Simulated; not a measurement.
# KNi3, a composed functional: a self-consistent calculation at fixed positions

Program: an electronic-structure code (development build), plane waves with its own PAW datasets. The cell is a known structure type with other elements put in, at an estimated volume. It was generated, and needn't be a real material.

## Input

Lengths are in Å, energies in eV and positions fractional. Keys for the starting density, mixing and convergence are left out.

```yaml
crystal:
  lattice:
    - [4.124893, 0.0, 0.0]
    - [0.0, 4.124893, 0.0]
    - [0.0, 0.0, 4.124893]
  atoms:
    - { symbol: K, position: [0.0, 0.0, 0.0] }
    - { symbol: Ni, position: [0.0, 0.5, 0.5] }
    - { symbol: Ni, position: [0.5, 0.0, 0.5] }
    - { symbol: Ni, position: [0.5, 0.5, 0.0] }
kpoints:
  mp_grid: { grid: [5, 5, 5], shift: [0.5, 0.5, 0.5] }
magnetization:
  spin_polarized: false
scf:
  occupations: { method: fermi_dirac }
  lower_state_search: "off"
hamiltonian:
  pseudopotentials: { kind: paw }
  xc:
    exchange: { pbe: { weight: 1.0, kappa: 1.079, mu: 0.2758 } }
    correlation: pbesol
basis:
  ecutwfc: 420
```

## Result

- Free energy: -19165.0645 eV per cell, -4791.2661 eV per atom (its zero depends on the PAW datasets)
- Energy extrapolated to zero smearing: -19164.9265 eV per cell
- Valence electrons: 63
- k-points at the start of the run: 10
- Spin: not polarised

Electrons near each atom are the smooth valence density's integral over a sphere (radii in Å: K 1.40, Ni 1.38). The spheres may overlap, only waves up to 11 Å⁻¹ are summed, and the values aren't ionic charges.

| Atom | Electrons |
|---|---|
| K 1 | 8.14 |
| Ni 2 | 17.21 |
| Ni 3 | 17.21 |
| Ni 4 | 17.21 |

Long-wave Fourier components of the smooth valence density, as its integral over the cell times exp(-iG·r), in electrons:

| h k l | d, Å | Re | Im |
|---|---|---|---|
| 0 0 1 | 4.125 | -9.00 | 0.00 |
| 0 1 0 | 4.125 | -9.00 | 0.00 |
| 1 0 0 | 4.125 | -9.00 | 0.00 |
| 0 1 1 | 2.917 | -8.48 | 0.00 |
| 0 1 -1 | 2.917 | -8.48 | 0.00 |
| 1 0 1 | 2.917 | -8.48 | 0.00 |
| 1 0 -1 | 2.917 | -8.48 | 0.00 |
| 1 1 0 | 2.917 | -8.48 | 0.00 |
| 1 -1 0 | 2.917 | -8.48 | 0.00 |
| 1 1 1 | 2.381 | 39.8 | 0.00 |
| 1 1 -1 | 2.381 | 39.8 | 0.00 |
| 1 -1 1 | 2.381 | 39.8 | 0.00 |
| 1 -1 -1 | 2.381 | 39.8 | 0.00 |
| 0 0 2 | 2.062 | 35.5 | 0.00 |

This state isn't known to be the ground state.
